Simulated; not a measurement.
# LiSnPb, r2SCAN: a self-consistent calculation at fixed positions

Program: an electronic-structure code (development build), plane waves with its own PAW datasets. The cell is a known structure type with other elements put in, then strained and with its atoms displaced. It was generated, and needn't be a real material.

## Input

Lengths are in Å, energies in eV and positions fractional. Keys for the starting density, mixing and convergence are left out.

```yaml
crystal:
  lattice:
    - [-0.02164, 3.388682, 3.394866]
    - [3.380965, -0.007014, 3.380241]
    - [3.374401, 3.367493, -0.00045]
  atoms:
    - { symbol: Li, position: [0.55703, 0.464269, 0.472143] }
    - { symbol: Sn, position: [0.948706, 0.988471, 0.030917] }
    - { symbol: Pb, position: [0.237137, 0.234883, 0.236392] }
kpoints:
  mp_grid: { grid: [5, 5, 5], shift: [0.0, 0.5, 0.5] }
magnetization:
  spin_polarized: false
scf:
  occupations: { method: fermi_dirac, width: 0.0581 }
  lower_state_search: "off"
hamiltonian:
  pseudopotentials: { kind: paw }
  xc: r2scan
basis:
  ecutwfc: 500
```

## Result

- Free energy: -18164.3401 eV per cell, -6054.7800 eV per atom (its zero depends on the PAW datasets)
- Energy extrapolated to zero smearing: -18164.3281 eV per cell
- Valence electrons: 31
- k-points at the start of the run: 63
- Spin: not polarised

Electrons near each atom are the smooth valence density's integral over a sphere (radii in Å: Li 1.40, Sn 1.40, Pb 1.40). The spheres may overlap, only waves up to 11 Å⁻¹ are summed, and the values aren't ionic charges.

| Atom | Electrons |
|---|---|
| Li 1 | 2.58 |
| Sn 2 | 12.29 |
| Pb 3 | 12.23 |

Long-wave Fourier components of the smooth valence density, as its integral over the cell times exp(-iG·r), in electrons:

| h k l | d, Å | Re | Im |
|---|---|---|---|
| 1 0 0 | 3.932 | 8.27 | -5.54 |
| 0 1 0 | 3.909 | 8.76 | -9.16 |
| 0 0 1 | 3.899 | 8.48 | -11.7 |
| 1 1 1 | 3.898 | 5.20 | 11.0 |
| 0 1 1 | 3.388 | 2.34 | -1.84 |
| 1 1 0 | 3.388 | 1.86 | 1.68 |
| 1 0 1 | 3.381 | 2.45 | -0.62 |
| 1 -1 0 | 2.404 | 13.3 | 0.64 |
| 1 0 -1 | 2.401 | 12.7 | 2.36 |
| 2 1 1 | 2.398 | 12.5 | 4.64 |
| 1 2 1 | 2.390 | 13.1 | 4.13 |
| 0 1 -1 | 2.388 | 13.5 | 1.84 |
| 1 1 2 | 2.384 | 13.3 | 2.30 |
| 1 -1 -1 | 2.051 | 4.21 | 7.70 |

This state isn't known to be the ground state.
